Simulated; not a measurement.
# Nb2FSC, a composed functional: a self-consistent calculation at fixed positions

Program: an electronic-structure code (development build), plane waves with its own PAW datasets. The cell is a crystal's, with a point defect. It was generated, and needn't be a real material.

## Input

Lengths are in Å, energies in eV and positions fractional. Keys for the starting density, mixing and convergence are left out.

```yaml
crystal:
  lattice:
    - [1.518579, 2.604184, -0.051733]
    - [-1.592438, 2.646826, 0.088369]
    - [-0.338616, -1.695496, 7.819899]
  atoms:
    - { symbol: Nb, position: [0.366439, 0.378222, 0.125901] }
    - { symbol: Nb, position: [0.630888, 0.628897, 0.87826] }
    - { symbol: F, position: [0.228999, 0.244112, 0.69281] }
    - { symbol: S, position: [0.764715, 0.79077, 0.315053] }
    - { symbol: C, position: [0.002614, 0.997509, 0.003219] }
kpoints:
  mp_grid: { grid: [7, 7, 3], shift: [0.0, 0.0, 0.0] }
magnetization:
  spin_polarized: false
scf:
  occupations: { method: fermi_dirac }
  lower_state_search: "off"
hamiltonian:
  pseudopotentials: { kind: paw }
  xc: { exchange: b88, correlation: pbe }
basis:
  ecutwfc: 420
```

## Result

- Free energy: -11101.3264 eV per cell, -2220.2653 eV per atom (its zero depends on the PAW datasets)
- Energy extrapolated to zero smearing: -11101.3066 eV per cell
- Valence electrons: 43
- k-points at the start of the run: 74
- Spin: not polarised

Electrons near each atom are the smooth valence density's integral over a sphere (radii in Å: Nb 1.40, F 0.96, S 1.32, C 1.06). The spheres may overlap, only waves up to 11 Å⁻¹ are summed, and the values aren't ionic charges.

| Atom | Electrons |
|---|---|
| Nb 1 | 12.83 |
| Nb 2 | 12.28 |
| F 3 | 6.70 |
| S 4 | 5.78 |
| C 5 | 4.71 |

Long-wave Fourier components of the smooth valence density, as its integral over the cell times exp(-iG·r), in electrons:

| h k l | d, Å | Re | Im |
|---|---|---|---|
| 0 0 1 | 7.807 | 15.8 | 1.06 |
| 0 0 2 | 3.904 | -3.54 | -1.46 |
| 0 1 0 | 2.710 | -5.61 | -2.80 |
| 1 0 -1 | 2.614 | -4.33 | 0.44 |
| 1 1 -1 | 2.605 | -5.29 | 2.95 |
| 0 0 3 | 2.603 | 0.48 | -1.21 |
| 1 0 0 | 2.602 | -4.80 | -3.06 |
| 0 1 -1 | 2.584 | -4.74 | 1.33 |
| 1 1 0 | 2.568 | -5.27 | -0.09 |
| 0 1 1 | 2.537 | -3.06 | 1.20 |
| 1 1 -2 | 2.384 | -2.84 | -1.85 |
| 1 0 -2 | 2.373 | 12.8 | 2.97 |
| 1 0 1 | 2.344 | -2.61 | 1.50 |
| 1 1 1 | 2.302 | 11.4 | -3.06 |

This state isn't known to be the ground state.
